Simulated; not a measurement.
# I2S2Pr2, r2SCAN: a self-consistent calculation at fixed positions

Program: an electronic-structure code (development build), plane waves with its own PAW datasets. The cell is a known structure type with other elements put in, then strained and with its atoms displaced. It was generated, and needn't be a real material.

## Input

Lengths are in Å, energies in eV and positions fractional. Keys for the starting density, mixing and convergence are left out.

```yaml
crystal:
  lattice:
    - [4.554188, 0.003607, -0.005304]
    - [-2.27397, 3.935357, -0.002946]
    - [-0.014812, -2.640285, 10.970909]
  atoms:
    - { symbol: I, position: [0.126066, 0.231405, 0.345762] }
    - { symbol: I, position: [0.891665, 0.788903, 0.655445] }
    - { symbol: S, position: [0.290792, 0.597662, 0.913594] }
    - { symbol: S, position: [0.704209, 0.399335, 0.096186] }
    - { symbol: Pr, position: [0.412639, 0.793783, 0.164485] }
    - { symbol: Pr, position: [0.612851, 0.222211, 0.837971] }
kpoints:
  mp_grid: { grid: [5, 5, 2], shift: [0.0, 0.0, 0.5] }
magnetization:
  spin_polarized: false
scf:
  occupations: { method: fermi_dirac }
  lower_state_search: standard
hamiltonian:
  pseudopotentials: { kind: paw }
  xc: r2scan
basis:
  ecutwfc: 500
```

## Result

- Free energy: -30774.6555 eV per cell, -5129.1092 eV per atom (its zero depends on the PAW datasets)
- Energy extrapolated to zero smearing: -30774.3065 eV per cell
- Valence electrons: 72
- k-points at the start of the run: 25
- Spin: not polarised

Electrons near each atom are the smooth valence density's integral over a sphere (radii in Å: I 1.40, S 1.32, Pr 1.40). The spheres may overlap, only waves up to 11 Å⁻¹ are summed, and the values aren't ionic charges.

| Atom | Electrons |
|---|---|
| I 1 | 15.14 |
| I 2 | 15.13 |
| S 3 | 5.50 |
| S 4 | 5.50 |
| Pr 5 | 10.40 |
| Pr 6 | 10.37 |

Long-wave Fourier components of the smooth valence density, as its integral over the cell times exp(-iG·r), in electrons:

| h k l | d, Å | Re | Im |
|---|---|---|---|
| 0 0 1 | 10.967 | 3.64 | -0.33 |
| 0 0 2 | 5.484 | -15.4 | -0.03 |
| 1 0 0 | 3.915 | 3.98 | -0.08 |
| 1 -1 0 | 3.912 | 5.52 | 0.48 |
| 0 1 -1 | 3.911 | 3.87 | -0.70 |
| 1 0 -1 | 3.839 | -1.10 | -0.54 |
| 1 -1 1 | 3.831 | -2.17 | 0.06 |
| 0 1 0 | 3.827 | 1.50 | -0.51 |
| 0 0 3 | 3.656 | 7.72 | 0.16 |
| 0 1 -2 | 3.555 | -34.5 | 1.83 |
| 1 -1 -1 | 3.554 | -33.5 | 0.08 |
| 1 0 1 | 3.552 | -33.0 | 2.42 |
| 1 0 -2 | 3.389 | -14.9 | -0.31 |
| 1 -1 2 | 3.379 | -13.6 | -0.20 |

This state isn't known to be the ground state.
